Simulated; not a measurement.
# CoS4Mo2, a composed functional: a self-consistent calculation at fixed positions

Program: an electronic-structure code (development build), plane waves with its own PAW datasets. The cell is strained, with displaced atoms. It was generated, and needn't be a real material.

## Input

Lengths are in Å, energies in eV and positions fractional. Keys for the starting density, mixing and convergence are left out.

```yaml
crystal:
  lattice:
    - [0.005418, 3.306299, 0.020077]
    - [3.715741, -1.615414, 5.183416]
    - [2.892087, -0.026913, -5.209863]
  atoms:
    - { symbol: Co, position: [0.928232, 0.015344, 0.045716] }
    - { symbol: S, position: [0.426195, 0.751631, 0.062712] }
    - { symbol: S, position: [0.587984, 0.253787, 0.941875] }
    - { symbol: S, position: [0.055619, 0.241856, 0.489192] }
    - { symbol: S, position: [0.896948, 0.752537, 0.538876] }
    - { symbol: Mo, position: [0.273644, 0.517684, 0.316912] }
    - { symbol: Mo, position: [0.729136, 0.476076, 0.627307] }
kpoints:
  mp_grid: { grid: [4, 2, 2], shift: [0, 0, 0] }
magnetization:
  spin_polarized: false
scf:
  occupations: { method: fermi_dirac, width: 0.1122 }
hamiltonian:
  pseudopotentials: { kind: paw }
  xc: { preset: r2scan0, exx: 0.086 }
basis:
  ecutwfc: 500
```

## Result

The hybrid ran on the mesh above. Its free energy and density were then corrected to a 6×3×4 mesh, by adding the change that an r2SCAN run showed between the two meshes.

- Free energy: -18688.4027 eV per cell, -2669.7718 eV per atom (its zero depends on the PAW datasets)
- Valence electrons: 69
- k-points at the start of the run: 12
- Spin: not polarised

Electrons near each atom are the smooth valence density's integral over a sphere (radii in Å: Co 1.39, S 1.32, Mo 1.40). The spheres may overlap, only waves up to 11 Å⁻¹ are summed, and the values aren't ionic charges.

| Atom | Electrons |
|---|---|
| Co 1 | 16.64 |
| S 2 | 5.44 |
| S 3 | 5.35 |
| S 4 | 6.12 |
| S 5 | 6.09 |
| Mo 6 | 13.13 |
| Mo 7 | 13.71 |

Long-wave Fourier components of the smooth valence density, as its integral over the cell times exp(-iG·r), in electrons:

| h k l | d, Å | Re | Im |
|---|---|---|---|
| 0 1 0 | 5.772 | -7.44 | -1.93 |
| 0 0 1 | 5.384 | 1.53 | -5.92 |
| 0 1 -1 | 5.202 | 22.6 | 1.44 |
| 0 1 1 | 3.296 | 24.4 | -2.72 |
| 1 0 0 | 3.186 | 9.29 | 6.73 |
| 0 2 -1 | 3.171 | 7.76 | 2.71 |
| 1 -1 0 | 3.171 | 11.3 | 7.16 |
| 0 1 -2 | 2.977 | 12.9 | 3.07 |
| 1 0 -1 | 2.902 | 15.3 | 5.04 |
| 0 2 0 | 2.886 | 16.7 | -1.80 |
| 1 -1 1 | 2.879 | 21.5 | 4.93 |
| 0 0 2 | 2.692 | 12.6 | -8.97 |
| 1 -1 -1 | 2.606 | -8.31 | 10.4 |
| 1 0 1 | 2.606 | -5.67 | 0.30 |

This state isn't known to be the ground state.
